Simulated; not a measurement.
# O6Ti2Co2, a composed functional +U: a self-consistent calculation at fixed positions

Program: an electronic-structure code (development build), plane waves with its own PAW datasets. The cell matches entry 2310633 of the Crystallography Open Database, at 1.024 times its volume per atom.

## Input

Lengths are in Å, energies in eV and positions fractional. Keys for the starting density, mixing and convergence are left out.

```yaml
crystal:
  lattice:
    - [2.357006, -4.527771, 0.0]
    - [0.0, 2.877375, -4.216269]
    - [5.527389, 0.0, 0.0]
  atoms:
    - { symbol: O, position: [0.823, 0.779, 0.735] }
    - { symbol: O, position: [0.486, 0.044, 0.735] }
    - { symbol: O, position: [0.221, 0.442, 0.735] }
    - { symbol: O, position: [0.177, 0.221, 0.265] }
    - { symbol: O, position: [0.514, 0.956, 0.265] }
    - { symbol: O, position: [0.779, 0.558, 0.265] }
    - { symbol: Ti, position: [0.707, 0.8535, 0.4395] }
    - { symbol: Ti, position: [0.293, 0.1465, 0.5605] }
    - { symbol: Co, position: [0.2902, 0.6451, 0.0647] }
    - { symbol: Co, position: [0.7098, 0.3549, 0.9353] }
kpoints:
  mp_grid: { grid: [5, 4, 4], shift: [0.5, 0.5, 0.0] }
magnetization:
  spin_polarized: false
scf:
  occupations: { method: fermi_dirac, width: 0.0459 }
  lower_state_search: "off"
hamiltonian:
  pseudopotentials: { kind: paw }
  xc:
    exchange: { pbe: { weight: 1.0, kappa: 1.299, mu: 0.1338 } }
    correlation: { pbe: { weight: 1.0, beta: 0.0564 } }
  hubbard:
    projectors: atomic
    sites:
      - { species: Co, l: d, u: 2.06, j: 0.86 }
      - { species: Ti, l: d, u: 6.97, j: 0.98 }
basis:
  ecutwfc: 420
```

## Result

- Free energy: -18504.0195 eV per cell, -1850.4020 eV per atom (its zero depends on the PAW datasets)
- Energy extrapolated to zero smearing: -18503.9770 eV per cell
- Valence electrons: 94
- k-points at the start of the run: 40
- Spin: not polarised

Electrons near each atom are the smooth valence density's integral over a sphere (radii in Å: O 0.95, Ti 1.40, Co 1.39). The spheres may overlap, only waves up to 11 Å⁻¹ are summed, and the values aren't ionic charges.

| Atom | Electrons |
|---|---|
| O 1 | 5.71 |
| O 2 | 5.71 |
| O 3 | 5.71 |
| O 4 | 5.71 |
| O 5 | 5.71 |
| O 6 | 5.71 |
| Ti 7 | 11.93 |
| Ti 8 | 11.93 |
| Co 9 | 16.47 |
| Co 10 | 16.47 |

Eigenvalues of the Hubbard occupation matrices (for one spin):

- Ti 7 3d: 0.25 0.28 0.28 0.49 0.49
- Ti 8 3d: 0.25 0.28 0.28 0.49 0.49
- Co 9 3d: 0.47 0.47 0.98 0.99 0.99
- Co 10 3d: 0.47 0.47 0.98 0.99 0.99

Long-wave Fourier components of the smooth valence density, as its integral over the cell times exp(-iG·r), in electrons:

| h k l | d, Å | Re | Im |
|---|---|---|---|
| 0 0 1 | 4.676 | 6.72 | 0.00 |
| 0 1 0 | 4.216 | -4.64 | 0.00 |
| 1 0 1 | 4.216 | -4.64 | 0.00 |
| 1 -1 0 | 4.216 | -4.64 | 0.00 |
| 0 1 1 | 3.740 | -15.0 | 0.00 |
| 1 0 0 | 3.740 | -15.0 | 0.00 |
| 1 -1 1 | 3.740 | -15.0 | 0.00 |
| 1 -1 -1 | 2.748 | -29.5 | 0.00 |
| 0 1 -1 | 2.748 | -29.5 | 0.00 |
| 1 0 2 | 2.748 | -29.5 | 0.00 |
| 1 1 1 | 2.552 | 24.1 | 0.00 |
| 1 -2 0 | 2.552 | 24.1 | 0.00 |
| 2 -1 1 | 2.552 | 24.1 | 0.00 |
| 1 0 -1 | 2.369 | 1.04 | 0.00 |

This state isn't known to be the ground state.
